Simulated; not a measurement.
# NdCuGa3, PBE: a self-consistent calculation at fixed positions

Program: an electronic-structure code (development build), plane waves with its own PAW datasets. The cell is disordered. It was generated, and needn't be a real material.

## Input

Lengths are in Å, energies in eV and positions fractional. Keys for the starting density, mixing and convergence are left out.

```yaml
crystal:
  lattice:
    - [4.173088, 0.327316, -0.513313]
    - [-0.978692, 4.827022, -0.283448]
    - [0.03911, -0.847258, 4.87679]
  atoms:
    - { symbol: Nd, position: [0.451222, 0.33054, 0.267152] }
    - { symbol: Cu, position: [0.063079, 0.191477, 0.695308] }
    - { symbol: Ga, position: [0.998013, 0.677751, 0.669565] }
    - { symbol: Ga, position: [0.515463, 0.910021, 0.601543] }
    - { symbol: Ga, position: [0.722686, 0.814607, 0.074632] }
kpoints:
  mp_grid: { grid: [4, 4, 4], shift: [0.5, 0.5, 0.5] }
magnetization:
  spin_polarized: false
scf:
  occupations: { method: fermi_dirac }
  lower_state_search: "off"
hamiltonian:
  pseudopotentials: { kind: paw }
  xc: pbe
basis:
  ecutwfc: 420
```

## Result

- Free energy: -25303.8842 eV per cell, -5060.7768 eV per atom (its zero depends on the PAW datasets)
- Energy extrapolated to zero smearing: -25303.5760 eV per cell
- Valence electrons: 72
- k-points at the start of the run: 32
- Spin: not polarised

Electrons near each atom are the smooth valence density's integral over a sphere (radii in Å: Nd 1.40, Cu 1.40, Ga 1.40). The spheres may overlap, only waves up to 11 Å⁻¹ are summed, and the values aren't ionic charges.

| Atom | Electrons |
|---|---|
| Nd 1 | 11.57 |
| Cu 2 | 18.62 |
| Ga 3 | 12.30 |
| Ga 4 | 12.36 |
| Ga 5 | 12.08 |

Long-wave Fourier components of the smooth valence density, as its integral over the cell times exp(-iG·r), in electrons:

| h k l | d, Å | Re | Im |
|---|---|---|---|
| 0 0 1 | 4.763 | -11.2 | 17.2 |
| 0 1 0 | 4.754 | 10.1 | 1.44 |
| 1 0 0 | 4.139 | 4.67 | 2.54 |
| 0 1 -1 | 3.868 | -2.27 | -3.51 |
| 1 0 -1 | 3.398 | -9.38 | -14.0 |
| 1 -1 0 | 3.376 | 12.3 | 8.36 |
| 0 1 1 | 3.018 | -1.54 | 12.4 |
| 1 1 0 | 2.917 | -19.9 | -2.22 |
| 1 0 1 | 2.908 | 4.37 | 30.8 |
| 1 1 -1 | 2.837 | -15.0 | 11.2 |
| 1 -1 1 | 2.816 | 2.31 | -5.04 |
| 1 -1 -1 | 2.697 | 17.3 | 6.15 |
| 0 0 2 | 2.382 | -11.6 | -27.7 |
| 0 2 0 | 2.377 | -18.8 | 1.79 |

This state isn't known to be the ground state.
